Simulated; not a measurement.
# Y8N16, r2SCAN: a self-consistent calculation at fixed positions

Program: an electronic-structure code (development build), plane waves with its own PAW datasets. The cell is disordered. It was generated, and needn't be a real material.

## Input

Lengths are in Å, energies in eV and positions fractional. Keys for the starting density, mixing and convergence are left out.

```yaml
crystal:
  lattice:
    - [7.726369, 0.816706, 1.116374]
    - [1.91929, 9.899332, 0.052141]
    - [0.060403, -1.33986, 9.340902]
  atoms:
    - { symbol: "Y", position: [0.609601, 0.774835, 0.225484] }
    - { symbol: "Y", position: [0.889654, 0.681812, 0.82075] }
    - { symbol: "Y", position: [0.842695, 0.471716, 0.438334] }
    - { symbol: "Y", position: [0.161742, 0.67657, 0.157345] }
    - { symbol: "Y", position: [0.237727, 0.305933, 0.650578] }
    - { symbol: "Y", position: [0.350632, 0.733191, 0.630051] }
    - { symbol: "Y", position: [0.84637, 0.074367, 0.31204] }
    - { symbol: "Y", position: [0.53474, 0.067723, 0.89005] }
    - { symbol: "N", position: [0.379275, 0.515766, 0.845591] }
    - { symbol: "N", position: [0.387533, 0.132813, 0.328548] }
    - { symbol: "N", position: [0.942799, 0.938351, 0.678261] }
    - { symbol: "N", position: [0.428499, 0.991815, 0.51314] }
    - { symbol: "N", position: [0.870254, 0.175742, 0.930042] }
    - { symbol: "N", position: [0.231088, 0.510502, 0.418011] }
    - { symbol: "N", position: [0.743632, 0.251989, 0.70759] }
    - { symbol: "N", position: [0.205114, 0.328348, 0.204634] }
    - { symbol: "N", position: [0.725531, 0.893847, 0.535343] }
    - { symbol: "N", position: [0.608258, 0.538026, 0.968731] }
    - { symbol: "N", position: [0.116469, 0.041353, 0.538205] }
    - { symbol: "N", position: [0.926391, 0.47332, 0.099415] }
    - { symbol: "N", position: [0.237951, 0.062022, 0.14998] }
    - { symbol: "N", position: [0.156448, 0.971707, 0.907897] }
    - { symbol: "N", position: [0.004515, 0.724283, 0.495397] }
    - { symbol: "N", position: [0.515085, 0.354815, 0.402354] }
kpoints:
  mp_grid: { grid: [3, 2, 2], shift: [0.0, 0.5, 0.5] }
magnetization:
  spin_polarized: false
scf:
  occupations: { method: cold, width: 0.0602 }
  lower_state_search: "off"
hamiltonian:
  pseudopotentials: { kind: paw }
  xc: r2scan
basis:
  ecutwfc: 500
```

## Result

- Free energy: -36962.2204 eV per cell, -1540.0925 eV per atom (its zero depends on the PAW datasets)
- Energy extrapolated to zero smearing: -36962.2230 eV per cell
- Valence electrons: 168
- k-points at the start of the run: 6
- Spin: not polarised

Electrons near each atom are the smooth valence density's integral over a sphere (radii in Å: Y 1.40, N 1.02). The spheres may overlap, only waves up to 11 Å⁻¹ are summed, and the values aren't ionic charges.

| Atom | Electrons |
|---|---|
| Y 1 | 8.49 |
| Y 2 | 8.50 |
| Y 3 | 8.47 |
| Y 4 | 8.44 |
| Y 5 | 8.42 |
| Y 6 | 8.42 |
| Y 7 | 8.42 |
| Y 8 | 8.41 |
| N 9 | 4.21 |
| N 10 | 4.11 |
| N 11 | 4.10 |
| N 12 | 4.20 |
| N 13 | 4.07 |
| N 14 | 4.19 |
| N 15 | 4.08 |
| N 16 | 4.07 |
| N 17 | 4.17 |
| N 18 | 4.13 |
| N 19 | 4.15 |
| N 20 | 4.17 |
| N 21 | 4.15 |
| N 22 | 4.13 |
| N 23 | 4.22 |
| N 24 | 4.19 |

Long-wave Fourier components of the smooth valence density, as its integral over the cell times exp(-iG·r), in electrons:

| h k l | d, Å | Re | Im |
|---|---|---|---|
| 0 1 0 | 9.491 | 3.77 | 5.55 |
| 0 0 1 | 9.200 | -15.2 | -0.17 |
| 1 0 0 | 7.388 | 5.86 | -4.92 |
| 0 1 -1 | 7.298 | -0.76 | -1.79 |
| 1 1 0 | 6.987 | -8.36 | 6.76 |
| 1 0 1 | 6.346 | -1.93 | 2.17 |
| 0 1 1 | 6.079 | -3.35 | 5.74 |
| 1 1 1 | 5.667 | -2.97 | 3.93 |
| 1 1 -1 | 5.467 | 7.09 | -14.2 |
| 1 0 -1 | 5.312 | -0.58 | 4.47 |
| 1 -1 0 | 5.106 | -1.42 | -1.79 |
| 1 -1 1 | 4.955 | 2.43 | -0.01 |
| 0 2 0 | 4.745 | 8.02 | -14.0 |
| 1 2 0 | 4.722 | 0.36 | -1.35 |

This state isn't known to be the ground state.
